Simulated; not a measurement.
# Ho2N2, PBE: a self-consistent calculation at fixed positions

Program: an electronic-structure code (development build), plane waves with its own PAW datasets. The cell is strained, with displaced atoms. It was generated, and needn't be a real material.

## Input

Lengths are in Å, energies in eV and positions fractional. Keys for the starting density, mixing and convergence are left out.

```yaml
crystal:
  lattice:
    - [-2.434109, 4.764348, 2.693923]
    - [2.281249, 0.104142, 2.332779]
    - [2.333813, 2.306238, 0.051577]
  atoms:
    - { symbol: Ho, position: [0.01241, 0.994449, 0.986466] }
    - { symbol: Ho, position: [0.465536, 0.466601, 0.985542] }
    - { symbol: "N", position: [0.268372, 0.711664, 0.481531] }
    - { symbol: "N", position: [0.756879, 0.205218, 0.42039] }
kpoints:
  mp_grid: { grid: [3, 6, 7], shift: [0.0, 0.0, 0.5] }
magnetization:
  spin_polarized: false
scf:
  occupations: { method: fermi_dirac }
  lower_state_search: "off"
hamiltonian:
  pseudopotentials: { kind: paw }
  xc: pbe
basis:
  ecutwfc: 420
```

## Result

- Free energy: -23406.0512 eV per cell, -5851.5128 eV per atom (its zero depends on the PAW datasets)
- Energy extrapolated to zero smearing: -23405.5306 eV per cell
- Valence electrons: 52
- k-points at the start of the run: 64
- Spin: not polarised

Electrons near each atom are the smooth valence density's integral over a sphere (radii in Å: Ho 1.40, N 1.02). The spheres may overlap, only waves up to 11 Å⁻¹ are summed, and the values aren't ionic charges.

| Atom | Electrons |
|---|---|
| Ho 1 | 19.35 |
| Ho 2 | 19.46 |
| N 3 | 5.04 |
| N 4 | 4.78 |

Long-wave Fourier components of the smooth valence density, as its integral over the cell times exp(-iG·r), in electrons:

| h k l | d, Å | Re | Im |
|---|---|---|---|
| 1 0 0 | 5.725 | 0.03 | -5.30 |
| 2 0 0 | 2.862 | 18.2 | 4.54 |
| 0 1 1 | 2.807 | -0.68 | -3.07 |
| 0 1 0 | 2.752 | 0.40 | -2.14 |
| 1 1 1 | 2.744 | 18.3 | 3.89 |
| 1 0 1 | 2.735 | 2.05 | -3.38 |
| 0 0 1 | 2.663 | 18.9 | 0.32 |
| 1 -1 0 | 2.587 | 18.5 | 0.75 |
| 1 1 0 | 2.386 | 27.0 | 5.17 |
| 1 -1 -1 | 2.343 | 26.1 | -6.36 |
| 2 0 1 | 2.310 | 25.4 | 5.40 |
| 2 1 1 | 2.238 | 4.00 | -6.87 |
| 1 0 -1 | 2.186 | -0.72 | -2.64 |
| 2 -1 0 | 2.095 | 0.30 | -4.10 |

This state isn't known to be the ground state.
